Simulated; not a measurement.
# Ta2Fe4, RPBE: a self-consistent calculation at fixed positions

Program: an electronic-structure code (development build), plane waves with its own PAW datasets. The cell is a known structure type with other elements put in, then strained and with its atoms displaced. It was generated, and needn't be a real material.

## Input

Lengths are in Å, energies in eV and positions fractional. Keys for the starting density, mixing and convergence are left out.

```yaml
crystal:
  lattice:
    - [4.4e-05, 3.461734, 3.461854]
    - [3.461506, -0.000138, 3.462036]
    - [3.461545, 3.461956, -0.000177]
  atoms:
    - { symbol: Ta, position: [0.999533, 0.998811, 0.002366] }
    - { symbol: Ta, position: [0.252031, 0.250253, 0.258274] }
    - { symbol: Fe, position: [0.627381, 0.625561, 0.621524] }
    - { symbol: Fe, position: [0.122904, 0.616797, 0.622772] }
    - { symbol: Fe, position: [0.628647, 0.619468, 0.123329] }
    - { symbol: Fe, position: [0.620804, 0.118954, 0.634803] }
kpoints:
  mp_grid: { grid: [5, 5, 5], shift: [0.0, 0.0, 0.0] }
magnetization:
  spin_polarized: false
scf:
  occupations: { method: fermi_dirac }
  lower_state_search: "off"
hamiltonian:
  pseudopotentials: { kind: paw }
  xc: rpbe
basis:
  ecutwfc: 420
```

## Result

- Free energy: -37831.3114 eV per cell, -6305.2186 eV per atom (its zero depends on the PAW datasets)
- Energy extrapolated to zero smearing: -37831.1324 eV per cell
- Valence electrons: 90
- k-points at the start of the run: 63
- Spin: not polarised

Electrons near each atom are the smooth valence density's integral over a sphere (radii in Å: Ta 1.40, Fe 1.40). The spheres may overlap, only waves up to 11 Å⁻¹ are summed, and the values aren't ionic charges.

| Atom | Electrons |
|---|---|
| Ta 1 | 11.09 |
| Ta 2 | 11.09 |
| Fe 3 | 16.11 |
| Fe 4 | 16.10 |
| Fe 5 | 16.10 |
| Fe 6 | 16.10 |

Long-wave Fourier components of the smooth valence density, as its integral over the cell times exp(-iG·r), in electrons:

| h k l | d, Å | Re | Im |
|---|---|---|---|
| 0 0 1 | 3.998 | -10.0 | 10.1 |
| 0 1 0 | 3.998 | -10.4 | 9.56 |
| 1 1 1 | 3.997 | -8.38 | -10.9 |
| 1 0 0 | 3.997 | -9.81 | 10.2 |
| 1 1 0 | 3.462 | -1.68 | 0.14 |
| 1 0 1 | 3.462 | -0.52 | 0.41 |
| 0 1 1 | 3.462 | 0.78 | 0.37 |
| 0 1 -1 | 2.448 | 9.83 | -0.77 |
| 2 1 1 | 2.448 | 9.81 | -0.92 |
| 1 2 1 | 2.448 | 9.68 | 1.15 |
| 1 0 -1 | 2.448 | 9.74 | 1.14 |
| 1 1 2 | 2.448 | 9.70 | -0.93 |
| 1 -1 0 | 2.448 | 9.78 | -0.27 |
| 1 1 -1 | 2.088 | 17.4 | -14.5 |

This state isn't known to be the ground state.
